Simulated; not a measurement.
# Pt3Hf, a composed functional: a self-consistent calculation at fixed positions

Program: an electronic-structure code (development build), plane waves with its own PAW datasets. The cell is a known structure type with other elements put in, then strained and with its atoms displaced. It was generated, and needn't be a real material.

## Input

Lengths are in Å, energies in eV and positions fractional. Keys for the starting density, mixing and convergence are left out.

```yaml
crystal:
  lattice:
    - [4.106451, -0.130652, 0.156648]
    - [-0.130652, 4.032158, 0.026966]
    - [0.156648, 0.026966, 4.049644]
  atoms:
    - { symbol: Pt, position: [0.941672, 0.523712, 0.525406] }
    - { symbol: Pt, position: [0.495527, 0.019152, 0.467844] }
    - { symbol: Pt, position: [0.451904, 0.480058, 0.085849] }
    - { symbol: Hf, position: [0.006612, 0.987439, 0.03854] }
kpoints:
  mp_grid: { grid: [5, 5, 5], shift: [0.5, 0.0, 0.5] }
magnetization:
  spin_polarized: false
scf:
  occupations: { method: fermi_dirac, width: 0.0215 }
  lower_state_search: "off"
hamiltonian:
  pseudopotentials: { kind: paw }
  xc:
    exchange: { pbe: { weight: 1.0, kappa: 0.988, mu: 0.1042 } }
    correlation: lyp
basis:
  ecutwfc: 420
```

## Result

- Free energy: -52516.3592 eV per cell, -13129.0898 eV per atom (its zero depends on the PAW datasets)
- Energy extrapolated to zero smearing: -52516.3582 eV per cell
- Valence electrons: 80
- k-points at the start of the run: 63
- Spin: not polarised

Electrons near each atom are the smooth valence density's integral over a sphere (radii in Å: Pt 1.40, Hf 1.40). The spheres may overlap, only waves up to 11 Å⁻¹ are summed, and the values aren't ionic charges.

| Atom | Electrons |
|---|---|
| Pt 1 | 17.13 |
| Pt 2 | 17.26 |
| Pt 3 | 17.26 |
| Hf 4 | 24.12 |

Long-wave Fourier components of the smooth valence density, as its integral over the cell times exp(-iG·r), in electrons:

| h k l | d, Å | Re | Im |
|---|---|---|---|
| 1 0 0 | 4.091 | 6.60 | -0.45 |
| 0 0 1 | 4.040 | 4.83 | -12.4 |
| 0 1 0 | 4.026 | 6.95 | 0.32 |
| 1 0 1 | 2.993 | 6.03 | -2.12 |
| 1 -1 0 | 2.967 | 7.71 | -7.07 |
| 0 1 1 | 2.876 | 6.63 | -2.67 |
| 0 1 -1 | 2.828 | 8.27 | 2.34 |
| 1 1 0 | 2.780 | 5.71 | 3.62 |
| 1 0 -1 | 2.769 | 10.6 | -11.0 |
| 1 -1 1 | 2.443 | 38.1 | -2.35 |
| 1 1 1 | 2.363 | 38.6 | -2.45 |
| 1 -1 -1 | 2.343 | 34.8 | 11.7 |
| 1 1 -1 | 2.225 | 31.5 | 10.5 |
| 2 0 0 | 2.045 | 29.3 | 7.52 |

This state isn't known to be the ground state.
